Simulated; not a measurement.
# Fe2O4, r2SCAN: a self-consistent calculation at fixed positions

Program: an electronic-structure code (development build), plane waves with its own PAW datasets. The cell is a known structure type with other elements put in, at an estimated volume. It was generated, and needn't be a real material.

## Input

Lengths are in Å, energies in eV and positions fractional. Keys for the starting density, mixing and convergence are left out.

```yaml
crystal:
  lattice:
    - [4.55103211, 0.0, 0.0]
    - [0.0, 4.55103211, 0.0]
    - [0.0, 0.0, 2.99162859]
  atoms:
    - { symbol: Fe, position: [0.0, 0.0, 0.0], spin: 4.0 }
    - { symbol: Fe, position: [0.5, 0.5, 0.5], spin: 4.0 }
    - { symbol: O, position: [0.304, 0.304, 0.0] }
    - { symbol: O, position: [0.696, 0.696, 0.0] }
    - { symbol: O, position: [0.804, 0.196, 0.5] }
    - { symbol: O, position: [0.196, 0.804, 0.5] }
kpoints:
  mp_grid: { grid: [4, 4, 6], shift: [0.0, 0.0, 0.0] }
magnetization:
  spin_polarized: true
scf:
  occupations: { method: gaussian, width: 0.0809 }
hamiltonian:
  pseudopotentials: { kind: paw }
  xc: r2scan
basis:
  ecutwfc: 500
```

## Result

- Free energy: -11243.5084 eV per cell, -1873.9181 eV per atom (its zero depends on the PAW datasets)
- Energy extrapolated to zero smearing: -11243.5061 eV per cell
- Valence electrons: 56
- k-points at the start of the run: 24
- Spin: collinear
- Total spin moment of the cell: about 8.0 μB

Electrons near each atom are the smooth valence density's integral over a sphere (radii in Å: Fe 1.40, O 0.95). The spheres may overlap, only waves up to 11 Å⁻¹ are summed, and the values aren't ionic charges. The spin moments are the program's own, from other spheres that don't overlap.

| Atom | Electrons | Spin moment, μB |
|---|---|---|
| Fe 1 | 16.17 | 3.35 |
| Fe 2 | 16.17 | 3.35 |
| O 3 | 5.66 | 0.17 |
| O 4 | 5.66 | 0.17 |
| O 5 | 5.66 | 0.17 |
| O 6 | 5.66 | 0.17 |

Long-wave Fourier components of the smooth valence density, as its integral over the cell times exp(-iG·r), in electrons:

| h k l | d, Å | Re | Im |
|---|---|---|---|
| 1 1 0 | 3.218 | 25.0 | 0.00 |
| 1 -1 0 | 3.218 | 25.0 | 0.00 |
| 0 1 1 | 2.500 | 14.7 | 0.00 |
| 0 1 -1 | 2.500 | 14.7 | 0.00 |
| 1 0 1 | 2.500 | 14.7 | 0.00 |
| 1 0 -1 | 2.500 | 14.7 | 0.00 |
| 0 2 0 | 2.276 | 7.70 | 0.00 |
| 2 0 0 | 2.276 | 7.70 | 0.00 |
| 1 1 1 | 2.191 | -12.0 | 0.00 |
| 1 1 -1 | 2.191 | -12.0 | 0.00 |
| 1 -1 1 | 2.191 | 12.0 | 0.00 |
| 1 -1 -1 | 2.191 | 12.0 | 0.00 |
| 1 2 0 | 2.035 | 7.31 | 0.00 |
| 1 -2 0 | 2.035 | -7.31 | 0.00 |

This state isn't known to be the ground state.
